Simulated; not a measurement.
# ErSb, a composed functional: a self-consistent calculation at fixed positions

Program: an electronic-structure code (development build), plane waves with its own PAW datasets. The cell matches entry 9008629 of the Crystallography Open Database, at 0.979 times its volume per atom.

## Input

Lengths are in Å, energies in eV and positions fractional. Keys for the starting density, mixing and convergence are left out.

```yaml
crystal:
  lattice:
    - [0.0, 3.030997, 3.030997]
    - [3.030997, 0.0, 3.030997]
    - [3.030997, 3.030997, 0.0]
  atoms:
    - { symbol: Er, position: [0.0, 0.0, 0.0] }
    - { symbol: Sb, position: [0.5, 0.5, 0.5] }
kpoints:
  mp_grid: { grid: [5, 5, 5], shift: [0.0, 0.0, 0.0] }
magnetization:
  spin_polarized: false
scf:
  occupations: { method: fermi_dirac, width: 0.0326 }
  lower_state_search: standard
hamiltonian:
  pseudopotentials: { kind: paw }
  xc: { exchange: r2scan, correlation: pbe }
basis:
  ecutwfc: 500
```

## Result

- Free energy: -18595.4610 eV per cell, -9297.7305 eV per atom (its zero depends on the PAW datasets)
- Valence electrons: 37
- Spin: not polarised

Electrons near each atom are the smooth valence density's integral over a sphere (radii in Å: Er 1.40, Sb 1.40). The spheres may overlap, only waves up to 11 Å⁻¹ are summed, and the values aren't ionic charges.

| Atom | Electrons |
|---|---|
| Er 1 | 19.93 |
| Sb 2 | 13.35 |

Long-wave Fourier components of the smooth valence density, as its integral over the cell times exp(-iG·r), in electrons:

| h k l | d, Å | Re | Im |
|---|---|---|---|
| 0 0 1 | 3.500 | 5.76 | 0.00 |
| 0 1 0 | 3.500 | 5.76 | 0.00 |
| 1 0 0 | 3.500 | 5.76 | 0.00 |
| 1 1 1 | 3.500 | 5.76 | 0.00 |
| 0 1 1 | 3.031 | 23.6 | 0.00 |
| 1 0 1 | 3.031 | 23.6 | 0.00 |
| 1 1 0 | 3.031 | 23.6 | 0.00 |
| 1 2 1 | 2.143 | 17.3 | 0.00 |
| 2 1 1 | 2.143 | 17.3 | 0.00 |
| 0 1 -1 | 2.143 | 17.3 | 0.00 |
| 1 0 -1 | 2.143 | 17.3 | 0.00 |
| 1 1 2 | 2.143 | 17.3 | 0.00 |
| 1 -1 0 | 2.143 | 17.3 | 0.00 |
| 0 1 2 | 1.828 | 4.03 | 0.00 |

This state isn't known to be the ground state.
